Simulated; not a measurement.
# S6Tl4Sn2, a composed functional: a self-consistent calculation at fixed positions

Program: an electronic-structure code (development build), plane waves with its own PAW datasets. The cell is a crystal's, with a point defect. It was generated, and needn't be a real material.

## Input

Lengths are in Å, energies in eV and positions fractional. Keys for the starting density, mixing and convergence are left out.

```yaml
crystal:
  lattice:
    - [-0.004882, 3.875906, 0.003337]
    - [11.727468, -1.95262, -0.009593]
    - [0.534421, -0.00707, -7.413824]
  atoms:
    - { symbol: S, position: [0.108828, 0.196204, 0.982428] }
    - { symbol: S, position: [0.881974, 0.836764, 0.964865] }
    - { symbol: Tl, position: [0.588791, 0.021608, 0.739996] }
    - { symbol: Tl, position: [0.523262, 0.981648, 0.256078] }
    - { symbol: Tl, position: [0.221994, 0.656534, 0.787135] }
    - { symbol: Tl, position: [0.603583, 0.301603, 0.193912] }
    - { symbol: Sn, position: [0.17284, 0.294533, 0.712608] }
    - { symbol: S, position: [0.816724, 0.666243, 0.24559] }
    - { symbol: S, position: [0.111711, 0.170965, 0.487437] }
    - { symbol: Sn, position: [0.855479, 0.832137, 0.494449] }
    - { symbol: S, position: [0.671586, 0.414004, 0.675802] }
    - { symbol: S, position: [0.341055, 0.593131, 0.268511] }
kpoints:
  mp_grid: { grid: [5, 2, 3], shift: [0.0, 0.0, 0.0] }
magnetization:
  spin_polarized: false
scf:
  occupations: { method: methfessel_paxton, width: 0.0263 }
  lower_state_search: "off"
hamiltonian:
  pseudopotentials: { kind: paw }
  xc:
    exchange: { pbe: { weight: 1.0, kappa: 0.707, mu: 0.12 } }
    correlation: pbe
basis:
  ecutwfc: 420
```

## Result

- Free energy: -62247.1736 eV per cell, -5187.2645 eV per atom (its zero depends on the PAW datasets)
- Energy extrapolated to zero smearing: -62247.1738 eV per cell
- Valence electrons: 116
- k-points at the start of the run: 16
- Spin: not polarised

Electrons near each atom are the smooth valence density's integral over a sphere (radii in Å: S 1.32, Tl 1.40, Sn 1.40). The spheres may overlap, only waves up to 11 Å⁻¹ are summed, and the values aren't ionic charges.

| Atom | Electrons |
|---|---|
| S 1 | 5.38 |
| S 2 | 5.00 |
| Tl 3 | 11.16 |
| Tl 4 | 11.19 |
| Tl 5 | 11.13 |
| Tl 6 | 11.20 |
| Sn 7 | 12.68 |
| S 8 | 5.53 |
| S 9 | 5.30 |
| Sn 10 | 12.07 |
| S 11 | 5.40 |
| S 12 | 5.54 |

Long-wave Fourier components of the smooth valence density, as its integral over the cell times exp(-iG·r), in electrons:

| h k l | d, Å | Re | Im |
|---|---|---|---|
| 0 1 0 | 11.694 | 11.8 | -3.30 |
| 0 0 1 | 7.413 | -7.60 | 7.73 |
| 0 1 1 | 6.478 | -0.58 | -7.06 |
| 0 1 -1 | 6.065 | -8.63 | -1.54 |
| 0 2 0 | 5.847 | -14.8 | 5.45 |
| 0 2 1 | 4.762 | 1.16 | -10.7 |
| 0 2 -1 | 4.437 | -3.06 | -3.50 |
| 0 3 0 | 3.898 | 23.1 | 14.8 |
| 1 -1 0 | 3.825 | 1.68 | 5.49 |
| 1 0 0 | 3.822 | -4.63 | 2.88 |
| 0 0 2 | 3.707 | -27.8 | -4.94 |
| 0 1 2 | 3.610 | -7.41 | 12.7 |
| 0 3 1 | 3.558 | 16.9 | 7.31 |
| 1 -2 0 | 3.474 | -3.83 | 8.59 |

This state isn't known to be the ground state.
